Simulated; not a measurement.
# SnPd, PBE: a self-consistent calculation at fixed positions

Program: an electronic-structure code (development build), plane waves with its own PAW datasets. The cell is a crystal's, with a point defect. It was generated, and needn't be a real material.

## Input

Lengths are in Å, energies in eV and positions fractional. Keys for the starting density, mixing and convergence are left out.

```yaml
crystal:
  lattice:
    - [-0.045054, 3.023792, 3.14258]
    - [3.221399, -0.040213, 3.137738]
    - [3.270197, 3.067748, -0.08901]
  atoms:
    - { symbol: Sn, position: [0.197352, 0.234778, 0.274819] }
    - { symbol: Pd, position: [0.506924, 0.530818, 0.424738] }
kpoints:
  mp_grid: { grid: [5, 5, 5], shift: [0.5, 0.5, 0.0] }
magnetization:
  spin_polarized: false
scf:
  occupations: { method: fermi_dirac }
  lower_state_search: "off"
hamiltonian:
  pseudopotentials: { kind: paw }
  xc: pbe
basis:
  ecutwfc: 420
```

## Result

- Free energy: -12996.7095 eV per cell, -6498.3548 eV per atom (its zero depends on the PAW datasets)
- Energy extrapolated to zero smearing: -12996.6897 eV per cell
- Valence electrons: 32
- k-points at the start of the run: 63
- Spin: not polarised

Electrons near each atom are the smooth valence density's integral over a sphere (radii in Å: Sn 1.40, Pd 1.40). The spheres may overlap, only waves up to 11 Å⁻¹ are summed, and the values aren't ionic charges.

| Atom | Electrons |
|---|---|
| Sn 1 | 12.17 |
| Pd 2 | 17.25 |

Long-wave Fourier components of the smooth valence density, as its integral over the cell times exp(-iG·r), in electrons:

| h k l | d, Å | Re | Im |
|---|---|---|---|
| 0 0 1 | 3.729 | -13.5 | -15.6 |
| 1 0 0 | 3.658 | -10.3 | -8.24 |
| 0 1 0 | 3.657 | -12.2 | -6.74 |
| 1 1 1 | 3.593 | -15.3 | 5.84 |
| 0 1 1 | 3.267 | 3.26 | 3.95 |
| 1 1 0 | 3.183 | 4.09 | -6.39 |
| 1 0 1 | 3.065 | 2.62 | 3.49 |
| 1 0 -1 | 2.314 | 13.4 | -1.50 |
| 1 2 1 | 2.247 | 14.3 | 2.54 |
| 0 1 -1 | 2.238 | 12.7 | -3.83 |
| 1 1 2 | 2.236 | 12.6 | 6.32 |
| 1 -1 0 | 2.235 | 14.4 | 2.68 |
| 2 1 1 | 2.179 | 13.0 | 4.90 |
| 0 1 2 | 1.975 | -4.14 | 0.07 |

This state isn't known to be the ground state.
